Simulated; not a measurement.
# SnCrPt, PBEsol with spin-orbit coupling: a self-consistent calculation at fixed positions

Program: an electronic-structure code (development build), plane waves with its own PAW datasets. The cell is a known structure type with other elements put in, then strained and with its atoms displaced. It was generated, and needn't be a real material.

## Input

Lengths are in Å, energies in eV and positions fractional. Keys for the starting density, mixing and convergence are left out.

```yaml
crystal:
  lattice:
    - [0.026662, 2.984333, 3.031139]
    - [3.016923, 0.001734, 3.056066]
    - [3.01143, 3.003768, 0.007227]
  atoms:
    - { symbol: Sn, position: [0.473768, 0.469773, 0.532105] }
    - { symbol: Cr, position: [0.099028, 0.975937, 0.978144] }
    - { symbol: Pt, position: [0.249771, 0.259067, 0.21542] }
kpoints:
  mp_grid: { grid: [5, 5, 5], shift: [0.0, 0.0, 0.5] }
magnetization:
  noncollinear: true
  spin_orbit: true
scf:
  occupations: { method: fermi_dirac }
hamiltonian:
  pseudopotentials: { kind: paw_fr }
  xc: pbesol
basis:
  ecutwfc: 420
```

## Result

- Free energy: -21717.7046 eV per cell, -7239.2349 eV per atom (its zero depends on the PAW datasets)
- Energy extrapolated to zero smearing: -21717.5948 eV per cell
- Valence electrons: 46
- k-points at the start of the run: 63
- Spin: spinor wavefunctions, with every site's spin moment under 0.01 μB

Electrons near each atom are the smooth valence density's integral over a sphere (radii in Å: Sn 1.40, Cr 1.40, Pt 1.40). The spheres may overlap, only waves up to 11 Å⁻¹ are summed, and the values aren't ionic charges.

| Atom | Electrons |
|---|---|
| Sn 1 | 12.66 |
| Cr 2 | 13.48 |
| Pt 3 | 17.42 |

Long-wave Fourier components of the smooth valence density, as its integral over the cell times exp(-iG·r), in electrons:

| h k l | d, Å | Re | Im |
|---|---|---|---|
| 1 1 1 | 3.491 | -1.37 | 7.31 |
| 0 1 0 | 3.488 | 0.41 | -12.4 |
| 0 0 1 | 3.480 | 3.84 | -8.70 |
| 1 0 0 | 3.450 | -0.68 | -19.6 |
| 1 1 0 | 3.040 | 5.15 | -0.84 |
| 0 1 1 | 3.001 | 6.42 | 0.84 |
| 1 0 1 | 2.993 | 5.83 | -7.05 |
| 1 2 1 | 2.147 | 19.4 | 1.37 |
| 0 1 -1 | 2.139 | 19.0 | 0.34 |
| 1 1 2 | 2.127 | 19.0 | 0.95 |
| 2 1 1 | 2.127 | 16.3 | -2.84 |
| 1 0 -1 | 2.124 | 17.2 | -4.34 |
| 1 -1 0 | 2.112 | 17.5 | -4.64 |
| 1 2 0 | 1.835 | 2.30 | 1.00 |

A later search on this cell and these settings reached a lower state, so the state above isn't the ground state.
